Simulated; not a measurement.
# Sr2Br4, r2SCAN: a self-consistent calculation at fixed positions

Program: an electronic-structure code (development build), plane waves with its own PAW datasets. The cell is a known structure type with other elements put in, then strained and with its atoms displaced. It was generated, and needn't be a real material.

## Input

Lengths are in Å, energies in eV and positions fractional. Keys for the starting density, mixing and convergence are left out.

```yaml
crystal:
  lattice:
    - [4.393793, -0.09066, -0.071008]
    - [-0.09066, 4.500819, -0.168297]
    - [-0.120411, -0.285388, 7.845333]
  atoms:
    - { symbol: Sr, position: [0.253133, 0.240939, 0.206003] }
    - { symbol: Sr, position: [0.747045, 0.739855, 0.800572] }
    - { symbol: Br, position: [0.241203, 0.253203, 0.646797] }
    - { symbol: Br, position: [0.752827, 0.75296, 0.353859] }
    - { symbol: Br, position: [0.743089, 0.254882, 9.0e-06] }
    - { symbol: Br, position: [0.244444, 0.756612, 0.000399] }
kpoints:
  mp_grid: { grid: [4, 4, 3], shift: [0.5, 0.0, 0.5] }
magnetization:
  spin_polarized: false
scf:
  occupations: { method: fermi_dirac, width: 0.0332 }
  lower_state_search: "off"
hamiltonian:
  pseudopotentials: { kind: paw }
  xc: r2scan
basis:
  ecutwfc: 500
```

## Result

- Free energy: -18292.9394 eV per cell, -3048.8232 eV per atom (its zero depends on the PAW datasets)
- Energy extrapolated to zero smearing: -18292.9394 eV per cell
- Valence electrons: 48
- k-points at the start of the run: 24
- Spin: not polarised

Electrons near each atom are the smooth valence density's integral over a sphere (radii in Å: Sr 1.40, Br 1.40). The spheres may overlap, only waves up to 11 Å⁻¹ are summed, and the values aren't ionic charges.

| Atom | Electrons |
|---|---|
| Sr 1 | 8.17 |
| Sr 2 | 8.19 |
| Br 3 | 6.14 |
| Br 4 | 6.14 |
| Br 5 | 6.45 |
| Br 6 | 6.47 |

Long-wave Fourier components of the smooth valence density, as its integral over the cell times exp(-iG·r), in electrons:

| h k l | d, Å | Re | Im |
|---|---|---|---|
| 0 0 1 | 7.826 | 9.84 | -0.10 |
| 1 0 0 | 4.389 | 0.06 | 0.01 |
| 0 1 -1 | 4.026 | 4.75 | 1.08 |
| 0 0 2 | 3.913 | -3.64 | 0.40 |
| 1 0 -1 | 3.885 | 4.40 | 0.09 |
| 1 0 1 | 3.774 | -4.89 | 0.35 |
| 0 1 1 | 3.774 | -4.52 | -0.59 |
| 1 -1 0 | 3.207 | 9.92 | -0.86 |
| 1 1 0 | 3.074 | -9.42 | -0.55 |
| 0 1 -2 | 3.065 | 11.3 | 0.46 |
| 1 -1 1 | 2.998 | -6.97 | -0.80 |
| 1 0 -2 | 2.971 | 10.8 | 0.33 |
| 1 -1 -1 | 2.938 | -6.05 | -0.69 |
| 1 1 -1 | 2.937 | 6.05 | -0.21 |

This state isn't known to be the ground state.
